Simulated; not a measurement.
# LuS2Na, a composed functional: a self-consistent calculation at fixed positions

Program: an electronic-structure code (development build), plane waves with its own PAW datasets. The cell is a slab in vacuum. It was generated, and needn't be a real material.

## Input

Lengths are in Å, energies in eV and positions fractional. Keys for the starting density, mixing and convergence are left out.

```yaml
crystal:
  lattice:
    - [3.849233, 0.0, 0.0]
    - [2.090214, -3.259355, 0.0]
    - [0.0, 0.0, 22.18541407]
  atoms:
    - { symbol: Lu, position: [0.70308, 0.709715, 0.61686539] }
    - { symbol: S, position: [0.023185, 0.082018, 0.55732084] }
    - { symbol: S, position: [0.694393, 0.684632, 0.38313461] }
    - { symbol: Na, position: [0.416102, 0.392597, 0.46470001] }
kpoints:
  mp_grid: { grid: [6, 6, 1], shift: [0.0, 0.0, 0.0] }
magnetization:
  spin_polarized: false
scf:
  occupations: { method: fermi_dirac }
  lower_state_search: "off"
hamiltonian:
  pseudopotentials: { kind: paw }
  xc: { exchange: { slater: 0.24, rpbe: 0.76 }, correlation: vwn5 }
efield:
  axis: 3
  dipole_correction: true
  amplitude: -0.019
basis:
  ecutwfc: 420
```

## Result

- Free energy: -18062.2694 eV per cell, -4515.5674 eV per atom (its zero depends on the PAW datasets)
- Energy extrapolated to zero smearing: -18062.1790 eV per cell
- Valence electrons: 46
- k-points at the start of the run: 20
- Spin: not polarised

Electrons near each atom are the smooth valence density's integral over a sphere (radii in Å: Lu 1.40, S 1.32, Na 1.40). The spheres may overlap, only waves up to 11 Å⁻¹ are summed, and the values aren't ionic charges.

| Atom | Electrons |
|---|---|
| Lu 1 | 22.90 |
| S 2 | 5.55 |
| S 3 | 4.91 |
| Na 4 | 8.29 |

Long-wave Fourier components of the smooth valence density, as its integral over the cell times exp(-iG·r), in electrons:

| h k l | d, Å | Re | Im |
|---|---|---|---|
| 0 0 1 | 22.185 | -37.0 | 12.7 |
| 0 0 2 | 11.093 | 15.0 | -18.3 |
| 0 0 3 | 7.395 | 7.70 | 13.8 |
| 0 0 4 | 5.546 | -20.3 | -2.05 |
| 0 0 5 | 4.437 | 18.9 | -11.0 |
| 0 0 6 | 3.698 | -7.33 | 19.0 |
| 1 1 0 | 3.387 | -12.7 | -7.15 |
| 1 1 1 | 3.349 | 15.4 | -4.37 |
| 1 1 -1 | 3.349 | 1.36 | 12.7 |
| 0 1 0 | 3.259 | -8.42 | 14.2 |
| 1 0 0 | 3.240 | -9.13 | 15.9 |
| 1 1 2 | 3.240 | -9.02 | 15.6 |
| 1 1 -2 | 3.240 | 13.4 | -9.40 |
| 0 1 1 | 3.225 | -3.14 | -9.35 |

This state isn't known to be the ground state.
